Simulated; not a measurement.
# Th2Mg4, r2SCAN: a self-consistent calculation at fixed positions

Program: an electronic-structure code (development build), plane waves with its own PAW datasets. The cell is strained, with displaced atoms. It was generated, and needn't be a real material.

## Input

Lengths are in Å, energies in eV and positions fractional. Keys for the starting density, mixing and convergence are left out.

```yaml
crystal:
  lattice:
    - [-0.009132, 4.270934, 4.249591]
    - [4.380861, -0.067307, 4.307766]
    - [4.359224, 4.307471, -0.045669]
  atoms:
    - { symbol: Th, position: [0.027031, 0.025011, 0.014909] }
    - { symbol: Th, position: [0.160483, 0.266745, 0.267499] }
    - { symbol: Mg, position: [0.643247, 0.662132, 0.625623] }
    - { symbol: Mg, position: [0.137065, 0.652481, 0.609687] }
    - { symbol: Mg, position: [0.609448, 0.607687, 0.09519] }
    - { symbol: Mg, position: [0.653413, 0.115153, 0.657223] }
kpoints:
  mp_grid: { grid: [4, 4, 4], shift: [0.0, 0.0, 0.0] }
magnetization:
  spin_polarized: false
scf:
  occupations: { method: fermi_dirac }
  lower_state_search: "off"
hamiltonian:
  pseudopotentials: { kind: paw }
  xc: r2scan
basis:
  ecutwfc: 500
```

## Result

- Free energy: -34193.8282 eV per cell, -5698.9714 eV per atom (its zero depends on the PAW datasets)
- Energy extrapolated to zero smearing: -34193.7377 eV per cell
- Valence electrons: 64
- k-points at the start of the run: 36
- Spin: not polarised

Electrons near each atom are the smooth valence density's integral over a sphere (radii in Å: Th 1.40, Mg 1.40). The spheres may overlap, only waves up to 11 Å⁻¹ are summed, and the values aren't ionic charges.

| Atom | Electrons |
|---|---|
| Th 1 | 8.50 |
| Th 2 | 8.52 |
| Mg 3 | 8.96 |
| Mg 4 | 8.96 |
| Mg 5 | 9.00 |
| Mg 6 | 8.99 |

Long-wave Fourier components of the smooth valence density, as its integral over the cell times exp(-iG·r), in electrons:

| h k l | d, Å | Re | Im |
|---|---|---|---|
| 0 1 0 | 5.060 | -2.86 | 5.13 |
| 0 0 1 | 5.027 | -3.49 | 5.52 |
| 1 0 0 | 4.969 | 0.41 | 4.95 |
| 1 1 1 | 4.955 | -5.79 | -9.30 |
| 0 1 1 | 4.375 | -3.90 | -0.46 |
| 1 0 1 | 4.322 | -6.11 | -4.42 |
| 1 1 0 | 4.301 | 2.24 | -4.79 |
| 0 1 -1 | 3.086 | 7.61 | -5.09 |
| 1 -1 0 | 3.085 | 7.10 | 4.17 |
| 1 2 1 | 3.071 | 7.02 | 5.81 |
| 1 1 2 | 3.064 | 7.62 | -6.38 |
| 1 0 -1 | 3.063 | 6.88 | 3.31 |
| 2 1 1 | 3.012 | 4.45 | 5.59 |
| 0 2 1 | 2.644 | 18.0 | 5.17 |

This state isn't known to be the ground state.
